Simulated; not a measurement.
# O4Tl2Mo2, a composed functional: a self-consistent calculation at fixed positions

Program: an electronic-structure code (development build), plane waves with its own PAW datasets. The cell is a known structure type with other elements put in, at an estimated volume. It was generated, and needn't be a real material.

## Input

Lengths are in Å, energies in eV and positions fractional. Keys for the starting density, mixing and convergence are left out.

```yaml
crystal:
  lattice:
    - [2.77367995, 4.80415009, 0.0]
    - [-2.77367995, 4.80415009, 0.0]
    - [-2.77367995, 1.60138032, 4.76665418]
  atoms:
    - { symbol: O, position: [0.5, 0.5, 0.0] }
    - { symbol: O, position: [0.0, 0.5, 0.0] }
    - { symbol: O, position: [0.5, 0.0, 0.0] }
    - { symbol: O, position: [0.5, 0.0, 0.5] }
    - { symbol: Tl, position: [0.123, 0.754, 0.369] }
    - { symbol: Tl, position: [0.877, 0.246, 0.631] }
    - { symbol: Mo, position: [0.381, 0.238, 0.143] }
    - { symbol: Mo, position: [0.619, 0.762, 0.857] }
kpoints:
  mp_grid: { grid: [4, 5, 4], shift: [0.0, 0.5, 0.5] }
magnetization:
  spin_polarized: false
scf:
  occupations: { method: gaussian, width: 0.2739 }
  lower_state_search: "off"
hamiltonian:
  pseudopotentials: { kind: paw }
  xc: { exchange: b88, correlation: lyp }
basis:
  ecutwfc: 420
```

## Result

- Free energy: -35154.1655 eV per cell, -4394.2707 eV per atom (its zero depends on the PAW datasets)
- Energy extrapolated to zero smearing: -35154.0693 eV per cell
- Valence electrons: 78
- k-points at the start of the run: 40
- Spin: not polarised

Electrons near each atom are the smooth valence density's integral over a sphere (radii in Å: O 0.95, Tl 1.40, Mo 1.40). The spheres may overlap, only waves up to 11 Å⁻¹ are summed, and the values aren't ionic charges.

| Atom | Electrons |
|---|---|
| O 1 | 6.03 |
| O 2 | 6.03 |
| O 3 | 6.03 |
| O 4 | 6.12 |
| Tl 5 | 11.29 |
| Tl 6 | 11.29 |
| Mo 7 | 15.10 |
| Mo 8 | 15.10 |

Long-wave Fourier components of the smooth valence density, as its integral over the cell times exp(-iG·r), in electrons:

| h k l | d, Å | Re | Im |
|---|---|---|---|
| 0 0 1 | 4.767 | 10.5 | 0.00 |
| 1 0 0 | 4.554 | -12.0 | 0.00 |
| 0 1 1 | 4.554 | -12.0 | 0.00 |
| 1 1 0 | 4.554 | -12.0 | 0.00 |
| 1 0 -1 | 3.988 | 1.89 | 0.00 |
| 0 1 0 | 3.988 | 1.89 | 0.00 |
| 1 1 1 | 3.988 | 1.89 | 0.00 |
| 1 0 1 | 2.868 | -27.6 | 0.00 |
| 0 1 2 | 2.868 | -27.6 | 0.00 |
| 1 1 -1 | 2.868 | -27.6 | 0.00 |
| 1 -1 -1 | 2.774 | 26.7 | 0.00 |
| 2 1 0 | 2.774 | 26.7 | 0.00 |
| 1 2 1 | 2.774 | 26.7 | 0.00 |
| 0 1 -1 | 2.458 | -5.63 | 0.00 |

This state isn't known to be the ground state.
